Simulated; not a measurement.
# HfF6Rb2, a composed functional: a self-consistent calculation at fixed positions

Program: an electronic-structure code (development build), plane waves with its own PAW datasets. The cell is strained, with displaced atoms. It was generated, and needn't be a real material.

## Input

Lengths are in Å, energies in eV and positions fractional. Keys for the starting density, mixing and convergence are left out.

```yaml
crystal:
  lattice:
    - [5.876194, -0.071617, 0.009343]
    - [-3.000119, 5.556862, -0.054157]
    - [0.007334, -0.044854, 4.867094]
  atoms:
    - { symbol: Hf, position: [0.006789, 0.000799, 0.989774] }
    - { symbol: F, position: [0.182467, 0.843276, 0.214005] }
    - { symbol: F, position: [0.153248, 0.305628, 0.215128] }
    - { symbol: F, position: [0.649619, 0.824349, 0.195176] }
    - { symbol: F, position: [0.829125, 0.170453, 0.807846] }
    - { symbol: F, position: [0.334428, 0.165843, 0.799876] }
    - { symbol: F, position: [0.838202, 0.668565, 0.78988] }
    - { symbol: Rb, position: [0.331353, 0.669801, 0.681076] }
    - { symbol: Rb, position: [0.662698, 0.34004, 0.298742] }
kpoints:
  mp_grid: { grid: [4, 3, 4], shift: [0.0, 0.0, 0.0] }
magnetization:
  spin_polarized: false
scf:
  occupations: { method: tetrahedron }
  lower_state_search: "off"
hamiltonian:
  pseudopotentials: { kind: paw }
  xc:
    exchange: { pbe: { weight: 1.0, kappa: 0.544, mu: 0.2095 } }
    correlation: pbe
basis:
  ecutwfc: 420
```

## Result

- Free energy: -27058.3728 eV per cell, -3006.4859 eV per atom (its zero depends on the PAW datasets)
- Valence electrons: 86
- k-points at the start of the run: 26
- Spin: not polarised

Electrons near each atom are the smooth valence density's integral over a sphere (radii in Å: Hf 1.40, F 0.96, Rb 1.40). The spheres may overlap, only waves up to 11 Å⁻¹ are summed, and the values aren't ionic charges.

| Atom | Electrons |
|---|---|
| Hf 1 | 24.44 |
| F 2 | 6.70 |
| F 3 | 6.73 |
| F 4 | 6.70 |
| F 5 | 6.71 |
| F 6 | 6.75 |
| F 7 | 6.71 |
| Rb 8 | 7.45 |
| Rb 9 | 7.45 |

Long-wave Fourier components of the smooth valence density, as its integral over the cell times exp(-iG·r), in electrons:

| h k l | d, Å | Re | Im |
|---|---|---|---|
| 0 1 0 | 5.519 | 22.9 | -0.40 |
| 1 -1 0 | 5.237 | 21.5 | -1.42 |
| 1 0 0 | 5.137 | 20.9 | -1.39 |
| 0 0 1 | 4.867 | 27.8 | 0.79 |
| 0 1 -1 | 3.683 | 22.7 | -1.67 |
| 0 1 1 | 3.618 | 24.4 | -0.61 |
| 1 -1 1 | 3.585 | 24.2 | 0.09 |
| 1 -1 -1 | 3.546 | 20.1 | -1.16 |
| 1 0 -1 | 3.543 | 24.0 | -1.31 |
| 1 0 1 | 3.522 | 19.3 | 2.54 |
| 1 -2 0 | 3.152 | 15.5 | 0.96 |
| 1 1 0 | 3.086 | 15.2 | -3.95 |
| 2 -1 0 | 2.938 | 14.3 | -1.56 |
| 0 2 0 | 2.760 | -4.59 | -1.00 |

This state isn't known to be the ground state.
